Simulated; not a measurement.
# Rh6S2, r2SCAN: a self-consistent calculation at fixed positions

Program: an electronic-structure code (development build), plane waves with its own PAW datasets. The cell is a known structure type with other elements put in, then strained and with its atoms displaced. It was generated, and needn't be a real material.

## Input

Lengths are in Å, energies in eV and positions fractional. Keys for the starting density, mixing and convergence are left out.

```yaml
crystal:
  lattice:
    - [4.188138, 0.036031, 0.031885]
    - [-2.062865, 3.621009, 0.055]
    - [0.055993, 0.143854, 7.417393]
  atoms:
    - { symbol: Rh, position: [0.001308, 0.992393, 0.206856] }
    - { symbol: Rh, position: [0.975266, 0.986699, 0.800422] }
    - { symbol: S, position: [0.32559, 0.653037, 0.2927] }
    - { symbol: S, position: [0.662686, 0.31438, 0.713673] }
    - { symbol: Rh, position: [0.342972, 0.684339, 0.579733] }
    - { symbol: Rh, position: [0.659847, 0.336025, 0.431478] }
    - { symbol: Rh, position: [0.338374, 0.639923, 0.953304] }
    - { symbol: Rh, position: [0.657632, 0.335877, 0.046116] }
kpoints:
  mp_grid: { grid: [5, 5, 3], shift: [0.0, 0.0, 0.0] }
magnetization:
  spin_polarized: false
scf:
  occupations: { method: tetrahedron }
  lower_state_search: "off"
hamiltonian:
  pseudopotentials: { kind: paw }
  xc: r2scan
basis:
  ecutwfc: 500
```

## Result

- Free energy: -40301.8042 eV per cell, -5037.7255 eV per atom (its zero depends on the PAW datasets)
- Valence electrons: 114
- k-points at the start of the run: 38
- Spin: not polarised

Electrons near each atom are the smooth valence density's integral over a sphere (radii in Å: Rh 1.40, S 1.32). The spheres may overlap, only waves up to 11 Å⁻¹ are summed, and the values aren't ionic charges.

| Atom | Electrons |
|---|---|
| Rh 1 | 16.32 |
| Rh 2 | 16.36 |
| S 3 | 5.74 |
| S 4 | 5.84 |
| Rh 5 | 16.57 |
| Rh 6 | 16.59 |
| Rh 7 | 16.55 |
| Rh 8 | 16.53 |

Long-wave Fourier components of the smooth valence density, as its integral over the cell times exp(-iG·r), in electrons:

| h k l | d, Å | Re | Im |
|---|---|---|---|
| 0 0 1 | 7.413 | 8.57 | 0.88 |
| 0 0 2 | 3.706 | 9.11 | 0.21 |
| 1 0 0 | 3.655 | -5.36 | 1.65 |
| 0 1 0 | 3.637 | -4.01 | 0.94 |
| 1 -1 0 | 3.603 | -0.28 | 0.35 |
| 1 0 1 | 3.321 | 14.2 | -0.80 |
| 0 1 1 | 3.316 | -5.91 | -0.73 |
| 1 -1 -1 | 3.249 | 20.7 | 2.29 |
| 1 0 -1 | 3.237 | -0.89 | 1.01 |
| 1 -1 1 | 3.232 | -2.45 | 0.38 |
| 0 1 -1 | 3.216 | 13.9 | -0.94 |
| 0 1 2 | 2.647 | -25.5 | -2.85 |
| 1 0 2 | 2.646 | -32.0 | 1.04 |
| 1 -1 -2 | 2.592 | -26.3 | -3.49 |

This state isn't known to be the ground state.
